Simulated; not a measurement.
# Ge4Pt4Se4, a composed functional: a self-consistent calculation at fixed positions

Program: an electronic-structure code (development build), plane waves with its own PAW datasets. The cell is a known structure type with other elements put in, at an estimated volume, with no exact symmetry. It was generated, and needn't be a real material.

## Input

Lengths are in Å, energies in eV and positions fractional. Keys for the starting density, mixing and convergence are left out.

```yaml
crystal:
  lattice:
    - [6.13393066, -0.00617974, -0.00741449]
    - [-0.00623858, 6.3138662, 0.0664701]
    - [-0.00738656, 0.0655944, 5.91306882]
  atoms:
    - { symbol: Ge, position: [0.353825, 0.195851, 0.57972] }
    - { symbol: Ge, position: [0.575202, 0.854863, 0.163562] }
    - { symbol: Ge, position: [0.144944, 0.191566, 0.058387] }
    - { symbol: Ge, position: [0.902728, 0.902538, 0.627527] }
    - { symbol: Pt, position: [0.984762, 0.782785, 0.985084] }
    - { symbol: Pt, position: [0.96478, 0.302754, 0.485728] }
    - { symbol: Pt, position: [0.476338, 0.714934, 0.529102] }
    - { symbol: Pt, position: [0.479423, 0.292918, 0.017247] }
    - { symbol: Se, position: [0.604777, 0.382521, 0.347648] }
    - { symbol: Se, position: [0.416295, 0.654892, 0.917774] }
    - { symbol: Se, position: [0.865536, 0.28348, 0.87628] }
    - { symbol: Se, position: [0.149129, 0.631543, 0.336022] }
kpoints:
  mp_grid: { grid: [3, 3, 3], shift: [0.5, 0.0, 0.5] }
magnetization:
  spin_polarized: false
scf:
  occupations: { method: fermi_dirac }
  lower_state_search: "off"
hamiltonian:
  pseudopotentials: { kind: paw }
  xc:
    exchange: { pbe: { weight: 1.0, kappa: 1.263, mu: 0.2637 } }
    correlation: pbesol
basis:
  ecutwfc: 420
```

## Result

- Free energy: -89803.8837 eV per cell, -7483.6570 eV per atom (its zero depends on the PAW datasets)
- Energy extrapolated to zero smearing: -89803.8264 eV per cell
- Valence electrons: 192
- k-points at the start of the run: 14
- Spin: not polarised

Electrons near each atom are the smooth valence density's integral over a sphere (radii in Å: Ge 1.40, Pt 1.40, Se 1.40). The spheres may overlap, only waves up to 11 Å⁻¹ are summed, and the values aren't ionic charges.

| Atom | Electrons |
|---|---|
| Ge 1 | 12.87 |
| Ge 2 | 13.18 |
| Ge 3 | 13.58 |
| Ge 4 | 12.92 |
| Pt 5 | 17.04 |
| Pt 6 | 17.21 |
| Pt 7 | 17.25 |
| Pt 8 | 17.60 |
| Se 9 | 15.71 |
| Se 10 | 15.55 |
| Se 11 | 15.54 |
| Se 12 | 15.30 |

Long-wave Fourier components of the smooth valence density, as the integral over the cell of the density times exp(-iG·r), in electrons:

| h k l | d, Å | Re | Im |
|---|---|---|---|
| 0 1 0 | 6.313 | -14.4 | -6.87 |
| 1 0 0 | 6.134 | -6.57 | -5.58 |
| 0 0 1 | 5.912 | 5.62 | -5.80 |
| 1 -1 0 | 4.404 | 8.62 | 12.7 |
| 1 1 0 | 4.395 | 18.7 | -1.84 |
| 0 1 1 | 4.362 | 8.68 | 11.4 |
| 0 1 -1 | 4.269 | 3.45 | -11.4 |
| 1 0 -1 | 4.262 | 4.25 | -12.5 |
| 1 0 1 | 4.252 | -5.57 | 9.15 |
| 1 -1 -1 | 3.560 | 14.2 | -19.9 |
| 1 1 1 | 3.550 | 8.35 | 17.3 |
| 1 1 -1 | 3.505 | -2.92 | 2.60 |
| 1 -1 1 | 3.503 | 2.73 | 1.18 |
| 0 2 0 | 3.156 | -67.8 | 12.7 |

This state isn't known to be the ground state.
